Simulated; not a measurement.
# Na4Ag2Sb2, PBEsol: a self-consistent calculation at fixed positions

Program: an electronic-structure code (development build), plane waves with its own PAW datasets. The cell is a known structure type with other elements put in, at an estimated volume. It was generated, and needn't be a real material.

## Input

Lengths are in Å, energies in eV and positions fractional. Keys for the starting density, mixing and convergence are left out.

```yaml
crystal:
  lattice:
    - [4.512001, 3.777967, 0.0]
    - [4.512001, -3.777967, 0.0]
    - [0.0, 0.0, -5.738813]
  atoms:
    - { symbol: Na, position: [0.683, 0.963, 0.722] }
    - { symbol: Na, position: [0.317, 0.037, 0.222] }
    - { symbol: Na, position: [0.963, 0.683, 0.278] }
    - { symbol: Na, position: [0.037, 0.317, 0.778] }
    - { symbol: Ag, position: [0.5052, 0.5052, 0.0] }
    - { symbol: Ag, position: [0.4948, 0.4948, 0.5] }
    - { symbol: Sb, position: [0.2158, 0.7842, 0.75] }
    - { symbol: Sb, position: [0.7842, 0.2158, 0.25] }
kpoints:
  mp_grid: { grid: [3, 3, 3], shift: [0.5, 0.5, 0.5] }
magnetization:
  spin_polarized: false
scf:
  occupations: { method: gaussian, width: 0.029 }
  lower_state_search: "off"
hamiltonian:
  pseudopotentials: { kind: paw }
  xc: pbesol
basis:
  ecutwfc: 420
```

## Result

- Free energy: -33766.6930 eV per cell, -4220.8366 eV per atom (its zero depends on the PAW datasets)
- Energy extrapolated to zero smearing: -33766.6930 eV per cell
- Valence electrons: 104
- k-points at the start of the run: 8
- Spin: not polarised

Electrons near each atom are the smooth valence density's integral over a sphere (radii in Å: Na 1.40, Ag 1.40, Sb 1.40). The spheres may overlap, only waves up to 11 Å⁻¹ are summed, and the values aren't ionic charges.

| Atom | Electrons |
|---|---|
| Na 1 | 8.28 |
| Na 2 | 8.28 |
| Na 3 | 8.28 |
| Na 4 | 8.28 |
| Ag 5 | 18.19 |
| Ag 6 | 18.19 |
| Sb 7 | 13.29 |
| Sb 8 | 13.29 |

Long-wave Fourier components of the smooth valence density, as the integral over the cell of the density times exp(-iG·r), in electrons:

| h k l | d, Å | Re | Im |
|---|---|---|---|
| 1 0 0 | 5.793 | -19.1 | 0.00 |
| 0 1 0 | 5.793 | -19.1 | 0.00 |
| 1 1 0 | 4.512 | 36.1 | 0.00 |
| 1 0 1 | 4.077 | 11.7 | -1.97 |
| 1 0 -1 | 4.077 | -11.7 | -1.97 |
| 0 1 1 | 4.077 | -11.7 | -1.97 |
| 0 1 -1 | 4.077 | 11.7 | -1.97 |
| 1 -1 0 | 3.778 | 4.31 | 0.00 |
| 1 1 1 | 3.547 | 0.00 | -5.76 |
| 1 1 -1 | 3.547 | 0.00 | -5.76 |
| 1 -1 1 | 3.156 | -18.4 | 0.00 |
| 1 -1 -1 | 3.156 | 18.4 | 0.00 |
| 2 0 0 | 2.897 | 11.9 | 0.00 |
| 0 2 0 | 2.897 | 11.9 | 0.00 |

This state isn't known to be the ground state.
